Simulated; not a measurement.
# Ge2ThRu2, a composed functional: a self-consistent calculation at fixed positions

Program: an electronic-structure code (development build), plane waves with its own PAW datasets. The cell matches entry 1539361 of the Crystallography Open Database, at 0.974 times its volume per atom.

## Input

Lengths are in Å, energies in eV and positions fractional. Keys for the starting density, mixing and convergence are left out.

```yaml
crystal:
  lattice:
    - [0.0, 4.226387, 0.0]
    - [4.226387, 0.0, 0.0]
    - [2.113194, 2.113194, -4.927151]
  atoms:
    - { symbol: Ge, position: [0.375, 0.375, 0.25] }
    - { symbol: Ge, position: [0.625, 0.625, 0.75] }
    - { symbol: Th, position: [0.0, 0.0, 0.0] }
    - { symbol: Ru, position: [0.75, 0.25, 0.5] }
    - { symbol: Ru, position: [0.25, 0.75, 0.5] }
kpoints:
  mp_grid: { grid: [5, 5, 4], shift: [0.0, 0.0, 0.5] }
magnetization:
  spin_polarized: false
scf:
  occupations: { method: fermi_dirac }
  lower_state_search: "off"
hamiltonian:
  pseudopotentials: { kind: paw }
  xc: { exchange: b88, correlation: lyp }
basis:
  ecutwfc: 420
```

## Result

- Free energy: -33663.2419 eV per cell, -6732.6484 eV per atom (its zero depends on the PAW datasets)
- Energy extrapolated to zero smearing: -33663.1995 eV per cell
- Valence electrons: 72
- k-points at the start of the run: 30
- Spin: not polarised

Electrons near each atom are the smooth valence density's integral over a sphere (radii in Å: Ge 1.40, Th 1.40, Ru 1.40). The spheres may overlap, only waves up to 11 Å⁻¹ are summed, and the values aren't ionic charges.

| Atom | Electrons |
|---|---|
| Ge 1 | 13.62 |
| Ge 2 | 13.62 |
| Th 3 | 8.57 |
| Ru 4 | 15.50 |
| Ru 5 | 15.50 |

Long-wave Fourier components of the smooth valence density, as its integral over the cell times exp(-iG·r), in electrons:

| h k l | d, Å | Re | Im |
|---|---|---|---|
| 0 0 1 | 4.927 | -18.8 | 0.00 |
| 1 0 0 | 3.884 | -9.71 | 0.00 |
| 0 1 0 | 3.884 | -9.71 | 0.00 |
| 0 1 1 | 3.884 | -9.71 | 0.00 |
| 1 0 1 | 3.884 | -9.71 | 0.00 |
| 1 -1 0 | 2.989 | 3.75 | 0.00 |
| 1 1 1 | 2.989 | 3.75 | 0.00 |
| 0 1 2 | 2.594 | 15.3 | 0.00 |
| 0 1 -1 | 2.594 | 15.3 | 0.00 |
| 1 0 2 | 2.594 | 15.3 | 0.00 |
| 1 0 -1 | 2.594 | 15.3 | 0.00 |
| 1 1 0 | 2.555 | 19.0 | 0.00 |
| 1 1 2 | 2.555 | 19.0 | 0.00 |
| 1 -1 1 | 2.555 | 19.0 | 0.00 |

This state isn't known to be the ground state.
